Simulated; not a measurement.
# Br8Pa2, PBE0: a self-consistent calculation at fixed positions

Program: an electronic-structure code (development build), plane waves with its own PAW datasets. The cell is a known structure type with other elements put in, at an estimated volume. It was generated, and needn't be a real material.

## Input

Lengths are in Å, energies in eV and positions fractional. Keys for the starting density, mixing and convergence are left out.

```yaml
crystal:
  lattice:
    - [-4.391254, 4.391254, 3.921567]
    - [4.391254, -4.391254, 3.921567]
    - [4.391254, 4.391254, -3.921567]
  atoms:
    - { symbol: Br, position: [0.352, 0.795, 0.557] }
    - { symbol: Br, position: [0.795, 0.738, 0.443] }
    - { symbol: Br, position: [0.738, 0.795, 0.943] }
    - { symbol: Br, position: [0.795, 0.352, 0.057] }
    - { symbol: Br, position: [0.648, 0.205, 0.443] }
    - { symbol: Br, position: [0.205, 0.648, 0.943] }
    - { symbol: Br, position: [0.262, 0.205, 0.057] }
    - { symbol: Br, position: [0.205, 0.262, 0.557] }
    - { symbol: Pa, position: [0.125, 0.875, 0.25] }
    - { symbol: Pa, position: [0.875, 0.125, 0.75] }
kpoints:
  mp_grid: { grid: [2, 2, 2], shift: [0, 0, 0] }
magnetization:
  spin_polarized: false
scf:
  occupations: { method: fermi_dirac }
hamiltonian:
  pseudopotentials: { kind: paw }
  xc: pbe0
basis:
  ecutwfc: 420
```

## Result

The hybrid ran on the mesh above. Its free energy and density were then corrected to a 3×3×3 mesh, by adding the change that a PBE run showed between the two meshes.

- Free energy: -49583.7796 eV per cell, -4958.3780 eV per atom (its zero depends on the PAW datasets)
- Valence electrons: 82
- k-points at the start of the run: 4
- Spin: not polarised

Electrons near each atom are the smooth valence density's integral over a sphere (radii in Å: Br 1.40, Pa 1.40). The spheres may overlap, only waves up to 11 Å⁻¹ are summed, and the values aren't ionic charges.

| Atom | Electrons |
|---|---|
| Br 1 | 6.16 |
| Br 2 | 6.16 |
| Br 3 | 6.16 |
| Br 4 | 6.16 |
| Br 5 | 6.16 |
| Br 6 | 6.16 |
| Br 7 | 6.16 |
| Br 8 | 6.16 |
| Pa 9 | 9.56 |
| Pa 10 | 9.56 |

Long-wave Fourier components of the smooth valence density, as its integral over the cell times exp(-iG·r), in electrons:

| h k l | d, Å | Re | Im |
|---|---|---|---|
| 0 1 0 | 5.850 | 12.0 | 0.00 |
| 0 1 -1 | 5.850 | -12.0 | 0.00 |
| 1 0 0 | 5.850 | 12.0 | 0.00 |
| 1 0 -1 | 5.850 | 12.0 | 0.00 |
| 1 -1 -1 | 4.391 | 19.5 | 0.00 |
| 1 -1 1 | 4.391 | -19.5 | 0.00 |
| 0 1 1 | 3.512 | 0.30 | 0.00 |
| 1 -2 0 | 3.512 | -0.30 | 0.00 |
| 1 -2 1 | 3.512 | -0.30 | 0.00 |
| 2 -1 0 | 3.512 | -0.30 | 0.00 |
| 2 -1 -1 | 3.512 | 0.30 | 0.00 |
| 0 1 -2 | 3.512 | -0.30 | 0.00 |
| 1 0 1 | 3.512 | -0.30 | 0.00 |
| 1 0 -2 | 3.512 | -0.30 | 0.00 |

This state isn't known to be the ground state.
